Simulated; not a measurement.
# Hg4In4, r2SCAN: a self-consistent calculation at fixed positions

Program: an electronic-structure code (development build), plane waves with its own PAW datasets. The cell is strained, with displaced atoms. It was generated, and needn't be a real material.

## Input

Lengths are in Å, energies in eV and positions fractional. Keys for the starting density, mixing and convergence are left out.

```yaml
crystal:
  lattice:
    - [3.607529, 2.06718, -4.325024]
    - [-3.714631, 6.285718, -0.048026]
    - [1.83045, 0.998333, 4.330221]
  atoms:
    - { symbol: Hg, position: [0.983499, 0.015757, 0.987683] }
    - { symbol: Hg, position: [0.024687, 0.48836, 0.986996] }
    - { symbol: Hg, position: [0.500187, 0.749643, 0.494097] }
    - { symbol: Hg, position: [0.472077, 0.277702, 0.504227] }
    - { symbol: In, position: [0.996337, 0.234183, 0.5184] }
    - { symbol: In, position: [0.017453, 0.754211, 0.516695] }
    - { symbol: In, position: [0.512435, 0.501779, 0.020895] }
    - { symbol: In, position: [0.493253, 0.037649, 0.017716] }
kpoints:
  mp_grid: { grid: [3, 3, 4], shift: [0.0, 0.0, 0.0] }
magnetization:
  spin_polarized: false
scf:
  occupations: { method: cold, width: 0.0614 }
  lower_state_search: "off"
hamiltonian:
  pseudopotentials: { kind: paw }
  xc: r2scan
basis:
  ecutwfc: 500
```

## Result

- Free energy: -77758.3922 eV per cell, -9719.7990 eV per atom (its zero depends on the PAW datasets)
- Energy extrapolated to zero smearing: -77758.3923 eV per cell
- Valence electrons: 132
- k-points at the start of the run: 19
- Spin: not polarised

Electrons near each atom are the smooth valence density's integral over a sphere (radii in Å: Hg 1.40, In 1.40). The spheres may overlap, only waves up to 11 Å⁻¹ are summed, and the values aren't ionic charges.

| Atom | Electrons |
|---|---|
| Hg 1 | 18.66 |
| Hg 2 | 18.64 |
| Hg 3 | 18.61 |
| Hg 4 | 18.68 |
| In 5 | 11.44 |
| In 6 | 11.37 |
| In 7 | 11.42 |
| In 8 | 11.39 |

Long-wave Fourier components of the smooth valence density, as the integral over the cell of the density times exp(-iG·r), in electrons:

| h k l | d, Å | Re | Im |
|---|---|---|---|
| 0 1 0 | 7.299 | -2.11 | -5.40 |
| 1 0 0 | 5.622 | -0.07 | -4.43 |
| 0 0 1 | 4.503 | -0.12 | 2.15 |
| 1 -1 0 | 4.481 | 5.89 | 4.43 |
| 1 1 0 | 4.427 | 2.71 | 2.36 |
| 1 0 -1 | 4.328 | 23.6 | -4.00 |
| 0 1 -1 | 3.874 | 0.19 | -5.03 |
| 0 1 1 | 3.792 | 2.21 | -4.58 |
| 1 1 -1 | 3.745 | -1.26 | 2.19 |
| 1 -1 -1 | 3.701 | -4.53 | 2.43 |
| 0 2 0 | 3.650 | -0.35 | -1.37 |
| 1 -2 0 | 3.079 | 18.6 | 4.75 |
| 1 2 0 | 3.044 | 20.9 | 0.07 |
| 1 0 1 | 3.035 | 20.1 | 8.14 |

This state isn't known to be the ground state.
